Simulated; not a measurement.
# Sn4, PBE with spin-orbit coupling: a self-consistent calculation at fixed positions

Program: an electronic-structure code (development build), plane waves with its own PAW datasets. The cell is strained, with displaced atoms. It was generated, and needn't be a real material.

## Input

Lengths are in Å, energies in eV and positions fractional. Keys for the starting density, mixing and convergence are left out.

```yaml
crystal:
  lattice:
    - [1.580682, 1.627044, 2.96157]
    - [4.620857, -1.661972, -2.876395]
    - [1.48516, 4.923878, -2.932775]
  atoms:
    - { symbol: Sn, position: [0.020343, 0.038725, 0.946845] }
    - { symbol: Sn, position: [0.431228, 0.506325, 0.004098] }
    - { symbol: Sn, position: [0.826836, 0.285296, 0.4427] }
    - { symbol: Sn, position: [0.391352, 0.771507, 0.570675] }
kpoints:
  mp_grid: { grid: [5, 4, 3], shift: [0.0, 0.0, 0.5] }
magnetization:
  noncollinear: true
  spin_orbit: true
scf:
  occupations: { method: fermi_dirac }
hamiltonian:
  pseudopotentials: { kind: paw_fr }
  xc: pbe
basis:
  ecutwfc: 420
```

## Result

- Free energy: -24104.6201 eV per cell, -6026.1550 eV per atom (its zero depends on the PAW datasets)
- Energy extrapolated to zero smearing: -24104.5854 eV per cell
- Valence electrons: 56
- k-points at the start of the run: 31
- Spin: spinor wavefunctions, with every site's spin moment under 0.01 μB

Electrons near each atom are the smooth valence density's integral over a sphere (radii in Å: Sn 1.40). The spheres may overlap, only waves up to 11 Å⁻¹ are summed, and the values aren't ionic charges.

| Atom | Electrons |
|---|---|
| Sn 1 | 12.10 |
| Sn 2 | 12.22 |
| Sn 3 | 12.11 |
| Sn 4 | 12.17 |

Long-wave Fourier components of the smooth valence density, as its integral over the cell times exp(-iG·r), in electrons:

| h k l | d, Å | Re | Im |
|---|---|---|---|
| 0 0 1 | 5.745 | 1.24 | 4.44 |
| 0 1 0 | 5.444 | -1.33 | -2.13 |
| 0 1 1 | 4.502 | -7.31 | 3.29 |
| 1 0 0 | 3.640 | -2.16 | -2.74 |
| 0 1 -1 | 3.564 | 6.39 | -6.03 |
| 1 -1 0 | 3.363 | 1.69 | 13.4 |
| 1 0 1 | 3.256 | 7.88 | -8.21 |
| 1 -1 -1 | 2.943 | 29.0 | -4.98 |
| 1 0 -1 | 2.921 | -2.55 | -5.16 |
| 0 0 2 | 2.873 | 24.7 | 3.52 |
| 1 -1 1 | 2.863 | 24.6 | 0.27 |
| 0 1 2 | 2.822 | 9.57 | 1.12 |
| 1 1 0 | 2.774 | 23.7 | -11.2 |
| 1 1 1 | 2.730 | 6.60 | 12.3 |

This state isn't known to be the ground state.
